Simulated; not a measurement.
# O6Ba2YRu, r2SCAN: a self-consistent calculation at fixed positions

Program: an electronic-structure code (development build), plane waves with its own PAW datasets. The cell is strained, with displaced atoms. It was generated, and needn't be a real material.

## Input

Lengths are in Å, energies in eV and positions fractional. Keys for the starting density, mixing and convergence are left out.

```yaml
crystal:
  lattice:
    - [0.052771, 4.259824, 4.236305]
    - [4.360258, 0.04187, 4.247206]
    - [4.413468, 4.323934, -0.01134]
  atoms:
    - { symbol: O, position: [0.751939, 0.236995, 0.285506] }
    - { symbol: O, position: [0.276036, 0.691344, 0.28486] }
    - { symbol: O, position: [0.278275, 0.737221, 0.718201] }
    - { symbol: O, position: [0.762104, 0.277546, 0.730388] }
    - { symbol: O, position: [0.305823, 0.304063, 0.67316] }
    - { symbol: O, position: [0.745522, 0.767689, 0.270818] }
    - { symbol: Ba, position: [0.231398, 0.267757, 0.270645] }
    - { symbol: Ba, position: [0.727505, 0.777867, 0.755808] }
    - { symbol: "Y", position: [0.01872, 0.975576, 0.980515] }
    - { symbol: Ru, position: [0.467487, 0.546983, 0.498596] }
kpoints:
  mp_grid: { grid: [4, 4, 4], shift: [0.0, 0.0, 0.5] }
magnetization:
  spin_polarized: false
scf:
  occupations: { method: fermi_dirac }
  lower_state_search: "off"
hamiltonian:
  pseudopotentials: { kind: paw }
  xc: r2scan
total_charge: -1
basis:
  ecutwfc: 500
```

## Result

- Free energy: -25088.1913 eV per cell, -2508.8191 eV per atom (its zero depends on the PAW datasets)
- Energy extrapolated to zero smearing: -25088.0562 eV per cell
- Valence electrons: 84
- k-points at the start of the run: 32
- Spin: not polarised

Electrons near each atom are the smooth valence density's integral over a sphere (radii in Å: O 0.95, Ba 1.40, Y 1.40, Ru 1.40). The spheres may overlap, only waves up to 11 Å⁻¹ are summed, and the values aren't ionic charges.

| Atom | Electrons |
|---|---|
| O 1 | 5.61 |
| O 2 | 5.82 |
| O 3 | 5.84 |
| O 4 | 5.67 |
| O 5 | 5.82 |
| O 6 | 5.72 |
| Ba 7 | 7.38 |
| Ba 8 | 7.37 |
| Y 9 | 9.19 |
| Ru 10 | 16.51 |

Long-wave Fourier components of the smooth valence density, as its integral over the cell times exp(-iG·r), in electrons:

| h k l | d, Å | Re | Im |
|---|---|---|---|
| 0 0 1 | 5.005 | -13.1 | 0.30 |
| 1 1 1 | 4.987 | -5.35 | 2.28 |
| 0 1 0 | 4.924 | -8.20 | 4.66 |
| 1 0 0 | 4.907 | -8.23 | -2.75 |
| 0 1 1 | 4.359 | 18.4 | 0.39 |
| 1 0 1 | 4.270 | 18.7 | 2.83 |
| 1 1 0 | 4.247 | 19.7 | 2.78 |
| 1 1 2 | 3.089 | 12.9 | 0.63 |
| 1 0 -1 | 3.042 | 14.0 | 4.82 |
| 1 2 1 | 3.042 | 12.1 | 0.05 |
| 0 1 -1 | 3.019 | 14.2 | -0.18 |
| 1 -1 0 | 3.014 | 11.6 | 9.08 |
| 2 1 1 | 3.003 | 13.3 | 5.49 |
| 0 1 2 | 2.637 | -4.74 | 3.69 |

This state isn't known to be the ground state.
